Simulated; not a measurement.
# Li2SnPd, r2SCAN: a self-consistent calculation at fixed positions

Program: an electronic-structure code (development build), plane waves with its own PAW datasets. The cell is a known structure type with other elements put in, at an estimated volume. It was generated, and needn't be a real material.

## Input

Lengths are in Å, energies in eV and positions fractional. Keys for the starting density, mixing and convergence are left out.

```yaml
crystal:
  lattice:
    - [0.0, 3.13213, 3.13213]
    - [3.13213, 0.0, 3.13213]
    - [3.13213, 3.13213, 0.0]
  atoms:
    - { symbol: Li, position: [0.5, 0.5, 0.5] }
    - { symbol: Sn, position: [0.0, 0.0, 0.0] }
    - { symbol: Pd, position: [0.75, 0.75, 0.75] }
    - { symbol: Li, position: [0.25, 0.25, 0.25] }
kpoints:
  mp_grid: { grid: [5, 5, 5], shift: [0.0, 0.0, 0.0] }
magnetization:
  spin_polarized: false
scf:
  occupations: { method: fermi_dirac }
  lower_state_search: "off"
hamiltonian:
  pseudopotentials: { kind: paw }
  xc: r2scan
basis:
  ecutwfc: 500
```

## Result

- Free energy: -13436.9791 eV per cell, -3359.2448 eV per atom (its zero depends on the PAW datasets)
- Energy extrapolated to zero smearing: -13436.9531 eV per cell
- Valence electrons: 38
- k-points at the start of the run: 10
- Spin: not polarised

Electrons near each atom are the smooth valence density's integral over a sphere (radii in Å: Li 1.40, Sn 1.40, Pd 1.40). The spheres may overlap, only waves up to 11 Å⁻¹ are summed, and the values aren't ionic charges.

| Atom | Electrons |
|---|---|
| Li 1 | 2.86 |
| Sn 2 | 12.42 |
| Pd 3 | 17.42 |
| Li 4 | 2.89 |

Long-wave Fourier components of the smooth valence density, as the integral over the cell of the density times exp(-iG·r), in electrons:

| h k l | d, Å | Re | Im |
|---|---|---|---|
| 0 0 1 | 3.617 | 7.36 | 11.2 |
| 0 1 0 | 3.617 | 7.36 | 11.2 |
| 1 0 0 | 3.617 | 7.36 | 11.2 |
| 1 1 1 | 3.617 | 7.36 | -11.2 |
| 0 1 1 | 3.132 | -3.60 | 0.00 |
| 1 0 1 | 3.132 | -3.60 | 0.00 |
| 1 1 0 | 3.132 | -3.60 | 0.00 |
| 0 1 -1 | 2.215 | 17.5 | 0.00 |
| 1 0 -1 | 2.215 | 17.5 | 0.00 |
| 1 1 2 | 2.215 | 17.5 | 0.00 |
| 1 2 1 | 2.215 | 17.5 | 0.00 |
| 1 -1 0 | 2.215 | 17.5 | 0.00 |
| 2 1 1 | 2.215 | 17.5 | 0.00 |
| 0 1 2 | 1.889 | 3.36 | -5.28 |

This state isn't known to be the ground state.
